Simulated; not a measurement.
# O8Al4Ca, r2SCAN: a self-consistent calculation at fixed positions

Program: an electronic-structure code (development build), plane waves with its own PAW datasets. The cell is a crystal's, with a point defect. It was generated, and needn't be a real material.

## Input

Lengths are in Å, energies in eV and positions fractional. Keys for the starting density, mixing and convergence are left out.

```yaml
crystal:
  lattice:
    - [5.566881, 0.063288, -0.05838]
    - [0.042861, 3.777617, -0.090629]
    - [-1.465251, -0.182454, 6.884865]
  atoms:
    - { symbol: O, position: [0.659074, 0.267889, 0.053571] }
    - { symbol: O, position: [0.366096, 0.765438, 0.919201] }
    - { symbol: O, position: [0.141, 0.284812, 0.066394] }
    - { symbol: O, position: [0.838312, 0.738491, 0.947033] }
    - { symbol: Al, position: [0.344783, 0.250107, 0.89586] }
    - { symbol: Al, position: [0.678144, 0.698984, 0.123129] }
    - { symbol: Ca, position: [0.716722, 0.281264, 0.403549] }
    - { symbol: O, position: [0.577051, 0.246254, 0.694411] }
    - { symbol: O, position: [0.47881, 0.786376, 0.346958] }
    - { symbol: O, position: [0.080432, 0.305511, 0.689271] }
    - { symbol: O, position: [0.92628, 0.760056, 0.292285] }
    - { symbol: Al, position: [0.828, 0.272669, 0.871498] }
    - { symbol: Al, position: [0.160892, 0.767519, 0.152686] }
kpoints:
  mp_grid: { grid: [4, 5, 3], shift: [0.0, 0.5, 0.5] }
magnetization:
  spin_polarized: false
scf:
  occupations: { method: cold, width: 0.0161 }
  lower_state_search: "off"
hamiltonian:
  pseudopotentials: { kind: paw }
  xc: r2scan
basis:
  ecutwfc: 500
```

## Result

- Free energy: -8542.9057 eV per cell, -657.1466 eV per atom (its zero depends on the PAW datasets)
- Energy extrapolated to zero smearing: -8542.9058 eV per cell
- Valence electrons: 70
- k-points at the start of the run: 31
- Spin: not polarised

Electrons near each atom are the smooth valence density's integral over a sphere (radii in Å: O 0.95, Al 1.40, Ca 1.40). The spheres may overlap, only waves up to 11 Å⁻¹ are summed, and the values aren't ionic charges.

| Atom | Electrons |
|---|---|
| O 1 | 6.08 |
| O 2 | 5.80 |
| O 3 | 5.91 |
| O 4 | 5.95 |
| Al 5 | 4.08 |
| Al 6 | 5.48 |
| Ca 7 | 8.65 |
| O 8 | 5.69 |
| O 9 | 5.67 |
| O 10 | 5.56 |
| O 11 | 5.92 |
| Al 12 | 4.63 |
| Al 13 | 3.25 |

Long-wave Fourier components of the smooth valence density, as its integral over the cell times exp(-iG·r), in electrons:

| h k l | d, Å | Re | Im |
|---|---|---|---|
| 0 0 1 | 6.863 | 10.8 | -4.38 |
| 1 0 0 | 5.433 | -2.55 | 10.6 |
| 1 0 -1 | 4.798 | -3.35 | -3.61 |
| 1 0 1 | 3.869 | 8.20 | -4.97 |
| 0 1 0 | 3.774 | -3.40 | -6.15 |
| 0 0 2 | 3.432 | 2.62 | 6.94 |
| 0 1 -1 | 3.376 | -9.10 | 5.19 |
| 0 1 1 | 3.242 | 7.20 | 2.74 |
| 1 0 -2 | 3.237 | 3.67 | 7.66 |
| 1 1 0 | 3.117 | 1.20 | -0.58 |
| 1 -1 0 | 3.082 | -6.80 | -1.22 |
| 1 1 -1 | 3.032 | -4.60 | 2.06 |
| 1 -1 -1 | 2.905 | 6.64 | 0.37 |
| 2 0 -1 | 2.738 | -8.64 | 1.28 |

This state isn't known to be the ground state.
